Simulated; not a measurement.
# Fe2O6Sr2, r2SCAN: a self-consistent calculation at fixed positions

Program: an electronic-structure code (development build), plane waves with its own PAW datasets. The cell is a known structure type with other elements put in, at an estimated volume. It was generated, and needn't be a real material.

## Input

Lengths are in Å, energies in eV and positions fractional. Keys for the starting density, mixing and convergence are left out.

```yaml
crystal:
  lattice:
    - [3.95511796, 0.0, 0.0]
    - [0.0, 3.95511796, 0.0]
    - [0.0, 0.0, 7.91023593]
  atoms:
    - { symbol: Fe, position: [0.0, 0.0, 0.0], spin: 4.0 }
    - { symbol: Fe, position: [0.0, 0.0, 0.5], spin: 4.0 }
    - { symbol: O, position: [0.5, 0.0, 0.0] }
    - { symbol: O, position: [0.5, 0.0, 0.5] }
    - { symbol: O, position: [0.0, 0.5, 0.0] }
    - { symbol: O, position: [0.0, 0.5, 0.5] }
    - { symbol: O, position: [0.0, 0.0, 0.25] }
    - { symbol: O, position: [0.0, 0.0, 0.75] }
    - { symbol: Sr, position: [0.5, 0.5, 0.25] }
    - { symbol: Sr, position: [0.5, 0.5, 0.75] }
kpoints:
  mp_grid: { grid: [5, 5, 3], shift: [0.0, 0.0, 0.5] }
magnetization:
  spin_polarized: true
scf:
  occupations: { method: gaussian, width: 0.0152 }
hamiltonian:
  pseudopotentials: { kind: paw }
  xc: r2scan
basis:
  ecutwfc: 500
```

## Result

- Free energy: -19500.1643 eV per cell, -1950.0164 eV per atom (its zero depends on the PAW datasets)
- Energy extrapolated to zero smearing: -19500.1641 eV per cell
- Valence electrons: 88
- k-points at the start of the run: 12
- Spin: collinear
- Total spin moment of the cell: about 8.0 μB

Electrons near each atom are the smooth valence density's integral over a sphere (radii in Å: Fe 1.40, O 0.95, Sr 1.40). The spheres may overlap, only waves up to 11 Å⁻¹ are summed, and the values aren't ionic charges. The spin moments are the program's own, from other spheres that don't overlap.

| Atom | Electrons | Spin moment, μB |
|---|---|---|
| Fe 1 | 16.03 | 3.35 |
| Fe 2 | 16.03 | 3.35 |
| O 3 | 5.66 | 0.13 |
| O 4 | 5.66 | 0.13 |
| O 5 | 5.66 | 0.13 |
| O 6 | 5.66 | 0.13 |
| O 7 | 5.66 | 0.11 |
| O 8 | 5.66 | 0.11 |
| Sr 9 | 8.00 | 0.00 |
| Sr 10 | 8.00 | 0.00 |

Long-wave Fourier components of the smooth valence density, as its integral over the cell times exp(-iG·r), in electrons:

| h k l | d, Å | Re | Im |
|---|---|---|---|
| 0 0 2 | 3.955 | 23.4 | 0.00 |
| 0 1 0 | 3.955 | 23.4 | 0.00 |
| 1 0 0 | 3.955 | 23.4 | 0.00 |
| 0 1 2 | 2.797 | 21.2 | 0.00 |
| 0 1 -2 | 2.797 | 21.2 | 0.00 |
| 1 0 2 | 2.797 | 21.2 | 0.00 |
| 1 0 -2 | 2.797 | 21.2 | 0.00 |
| 1 1 0 | 2.797 | 21.2 | 0.00 |
| 1 -1 0 | 2.797 | 21.2 | 0.00 |
| 1 1 2 | 2.284 | -8.94 | 0.00 |
| 1 1 -2 | 2.284 | -8.94 | 0.00 |
| 1 -1 2 | 2.284 | -8.94 | 0.00 |
| 1 -1 -2 | 2.284 | -8.94 | 0.00 |
| 0 0 4 | 1.978 | 38.7 | 0.00 |

This state isn't known to be the ground state.
